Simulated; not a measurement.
# P4Sc4, r2SCAN: a self-consistent calculation at fixed positions

Program: an electronic-structure code (development build), plane waves with its own PAW datasets. The cell is a known structure type with other elements put in, at an estimated volume. It was generated, and needn't be a real material.

## Input

Lengths are in Å, energies in eV and positions fractional. Keys for the starting density, mixing and convergence are left out.

```yaml
crystal:
  lattice:
    - [3.676891, 0.0, 0.0]
    - [-1.838446, 3.184282, 0.0]
    - [0.0, 0.0, 12.207541]
  atoms:
    - { symbol: P, position: [0.3333, 0.6667, 0.25] }
    - { symbol: P, position: [0.6666, 0.3333, 0.75] }
    - { symbol: P, position: [0.0, 0.0, 0.0] }
    - { symbol: P, position: [0.0, 0.0, 0.5] }
    - { symbol: Sc, position: [0.3333, 0.6667, 0.6183] }
    - { symbol: Sc, position: [0.6666, 0.3333, 0.1183] }
    - { symbol: Sc, position: [0.3333, 0.6667, 0.8817] }
    - { symbol: Sc, position: [0.6667, 0.3334, 0.3817] }
kpoints:
  mp_grid: { grid: [6, 6, 2], shift: [0.0, 0.0, 0.5] }
magnetization:
  spin_polarized: false
scf:
  occupations: { method: fermi_dirac, width: 0.0403 }
  lower_state_search: "off"
hamiltonian:
  pseudopotentials: { kind: paw }
  xc: r2scan
basis:
  ecutwfc: 500
```

## Result

- Free energy: -11611.8679 eV per cell, -1451.4835 eV per atom (its zero depends on the PAW datasets)
- Energy extrapolated to zero smearing: -11611.8661 eV per cell
- Valence electrons: 64
- k-points at the start of the run: 36
- Spin: not polarised

Electrons near each atom are the smooth valence density's integral over a sphere (radii in Å: P 1.39, Sc 1.40). The spheres may overlap, only waves up to 11 Å⁻¹ are summed, and the values aren't ionic charges.

| Atom | Electrons |
|---|---|
| P 1 | 4.71 |
| P 2 | 4.71 |
| P 3 | 4.89 |
| P 4 | 4.89 |
| Sc 5 | 9.69 |
| Sc 6 | 9.69 |
| Sc 7 | 9.69 |
| Sc 8 | 9.69 |

Long-wave Fourier components of the smooth valence density, as the integral over the cell of the density times exp(-iG·r), in electrons:

| h k l | d, Å | Re | Im |
|---|---|---|---|
| 0 0 2 | 6.104 | 3.06 | 0.00 |
| 0 1 0 | 3.184 | -11.1 | 0.00 |
| 1 -1 0 | 3.184 | -11.1 | 0.00 |
| 1 0 0 | 3.184 | -11.1 | 0.00 |
| 0 1 1 | 3.081 | -11.7 | 0.00 |
| 0 1 -1 | 3.081 | 11.7 | 0.00 |
| 1 -1 1 | 3.081 | -11.7 | 0.00 |
| 1 -1 -1 | 3.081 | 11.7 | 0.00 |
| 1 0 1 | 3.081 | 11.7 | 0.00 |
| 1 0 -1 | 3.081 | -11.7 | 0.00 |
| 0 0 4 | 3.052 | -17.3 | 0.00 |
| 0 1 2 | 2.823 | 3.84 | 0.00 |
| 0 1 -2 | 2.823 | 3.84 | 0.00 |
| 1 -1 2 | 2.823 | 3.84 | 0.00 |

This state isn't known to be the ground state.
